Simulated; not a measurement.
# Zn2AgAu, PBE: a self-consistent calculation at fixed positions

Program: an electronic-structure code (development build), plane waves with its own PAW datasets. The cell matches entry 2310025 of the Crystallography Open Database, at 1.000 times its volume per atom.

## Input

Lengths are in Å, energies in eV and positions fractional. Keys for the starting density, mixing and convergence are left out.

```yaml
crystal:
  lattice:
    - [0.0, 3.147296, 3.147296]
    - [3.147296, 0.0, 3.147296]
    - [3.147296, 3.147296, 0.0]
  atoms:
    - { symbol: Zn, position: [0.25, 0.25, 0.25] }
    - { symbol: Zn, position: [0.75, 0.75, 0.75] }
    - { symbol: Ag, position: [0.0, 0.0, 0.0] }
    - { symbol: Au, position: [0.5, 0.5, 0.5] }
kpoints:
  mp_grid: { grid: [5, 5, 5], shift: [0.0, 0.0, 0.0] }
magnetization:
  spin_polarized: false
scf:
  occupations: { method: fermi_dirac }
  lower_state_search: "off"
hamiltonian:
  pseudopotentials: { kind: paw }
  xc: pbe
basis:
  ecutwfc: 420
```

## Result

- Free energy: -27378.5640 eV per cell, -6844.6410 eV per atom (its zero depends on the PAW datasets)
- Energy extrapolated to zero smearing: -27378.5449 eV per cell
- Valence electrons: 62
- k-points at the start of the run: 10
- Spin: not polarised

Electrons near each atom are the smooth valence density's integral over a sphere (radii in Å: Zn 1.40, Ag 1.40, Au 1.40). The spheres may overlap, only waves up to 11 Å⁻¹ are summed, and the values aren't ionic charges.

| Atom | Electrons |
|---|---|
| Zn 1 | 11.41 |
| Zn 2 | 11.41 |
| Ag 3 | 18.18 |
| Au 4 | 17.93 |

Long-wave Fourier components of the smooth valence density, as its integral over the cell times exp(-iG·r), in electrons:

| h k l | d, Å | Re | Im |
|---|---|---|---|
| 0 1 0 | 3.634 | 0.69 | 0.00 |
| 1 0 0 | 3.634 | 0.69 | 0.00 |
| 0 0 1 | 3.634 | 0.69 | 0.00 |
| 1 1 1 | 3.634 | 0.69 | 0.00 |
| 0 1 1 | 3.147 | 7.96 | 0.00 |
| 1 0 1 | 3.147 | 7.96 | 0.00 |
| 1 1 0 | 3.147 | 7.96 | 0.00 |
| 0 1 -1 | 2.225 | 31.7 | 0.00 |
| 1 0 -1 | 2.225 | 31.7 | 0.00 |
| 1 -1 0 | 2.225 | 31.7 | 0.00 |
| 1 1 2 | 2.225 | 31.7 | 0.00 |
| 1 2 1 | 2.225 | 31.7 | 0.00 |
| 2 1 1 | 2.225 | 31.7 | 0.00 |
| 0 1 2 | 1.898 | 1.35 | 0.00 |

This state isn't known to be the ground state.
